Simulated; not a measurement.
# PbRhBr3, PBEsol with spin-orbit coupling: a self-consistent calculation at fixed positions

Program: an electronic-structure code (development build), plane waves with its own PAW datasets. The cell is a known structure type with other elements put in, at an estimated volume. It was generated, and needn't be a real material.

## Input

Lengths are in Å, energies in eV and positions fractional. Keys for the starting density, mixing and convergence are left out.

```yaml
crystal:
  lattice:
    - [5.27861946, 0.0, 0.0]
    - [0.0, 5.27861946, 0.0]
    - [0.0, 0.0, 5.27861946]
  atoms:
    - { symbol: Pb, position: [0.5, 0.5, 0.5] }
    - { symbol: Rh, position: [0.0, 0.0, 0.0], spin: 1, spin_axis: [-0.73583, 0.35941, -0.57392] }
    - { symbol: Br, position: [0.0, 0.5, 0.5] }
    - { symbol: Br, position: [0.5, 0.0, 0.5] }
    - { symbol: Br, position: [0.5, 0.5, 0.0] }
kpoints:
  mp_grid: { grid: [4, 4, 4], shift: [0.0, 0.0, 0.0] }
magnetization:
  noncollinear: true
  spin_orbit: true
scf:
  occupations: { method: gaussian, width: 0.0437 }
hamiltonian:
  pseudopotentials: { kind: paw_fr }
  xc: pbesol
basis:
  ecutwfc: 420
```

## Result

- Free energy: -26340.1133 eV per cell, -5268.0227 eV per atom (its zero depends on the PAW datasets)
- Energy extrapolated to zero smearing: -26340.1112 eV per cell
- Valence electrons: 52
- k-points at the start of the run: 36
- Spin: spinor wavefunctions
- Total spin moment of the cell: about (-0.8, 1.1, -0.8) μB

Electrons near each atom are the smooth valence density's integral over a sphere (radii in Å: Pb 1.40, Rh 1.40, Br 1.40). The spheres may overlap, only waves up to 11 Å⁻¹ are summed, and the values aren't ionic charges. The spin moments are the program's own, under a smooth weight round each atom that overlaps its neighbours', so an atom can show some of a neighbour's spin and they needn't add up to the total.

| Atom | Electrons | Spin moment (x, y, z), μB |
|---|---|---|
| Pb 1 | 12.24 | 0.00, 0.00, 0.00 |
| Rh 2 | 15.55 | -0.64, 0.80, -0.64 |
| Br 3 | 6.15 | -0.01, 0.01, 0.00 |
| Br 4 | 6.15 | -0.01, 0.01, -0.01 |
| Br 5 | 6.15 | 0.00, 0.01, -0.01 |

Long-wave Fourier components of the smooth valence density, as its integral over the cell times exp(-iG·r), in electrons:

| h k l | d, Å | Re | Im |
|---|---|---|---|
| 0 0 1 | 5.279 | -1.89 | 0.00 |
| 0 1 0 | 5.279 | -1.89 | 0.00 |
| 1 0 0 | 5.279 | -1.89 | 0.00 |
| 0 1 1 | 3.732 | 17.4 | 0.00 |
| 0 1 -1 | 3.732 | 17.4 | 0.00 |
| 1 0 1 | 3.732 | 17.4 | 0.00 |
| 1 0 -1 | 3.732 | 17.4 | 0.00 |
| 1 1 0 | 3.732 | 17.4 | 0.00 |
| 1 -1 0 | 3.732 | 17.4 | 0.00 |
| 1 1 1 | 3.048 | 12.0 | 0.00 |
| 1 1 -1 | 3.048 | 12.0 | 0.00 |
| 1 -1 1 | 3.048 | 12.0 | 0.00 |
| 1 -1 -1 | 3.048 | 12.0 | 0.00 |
| 0 0 2 | 2.639 | 22.6 | 0.00 |

This state isn't known to be the ground state.
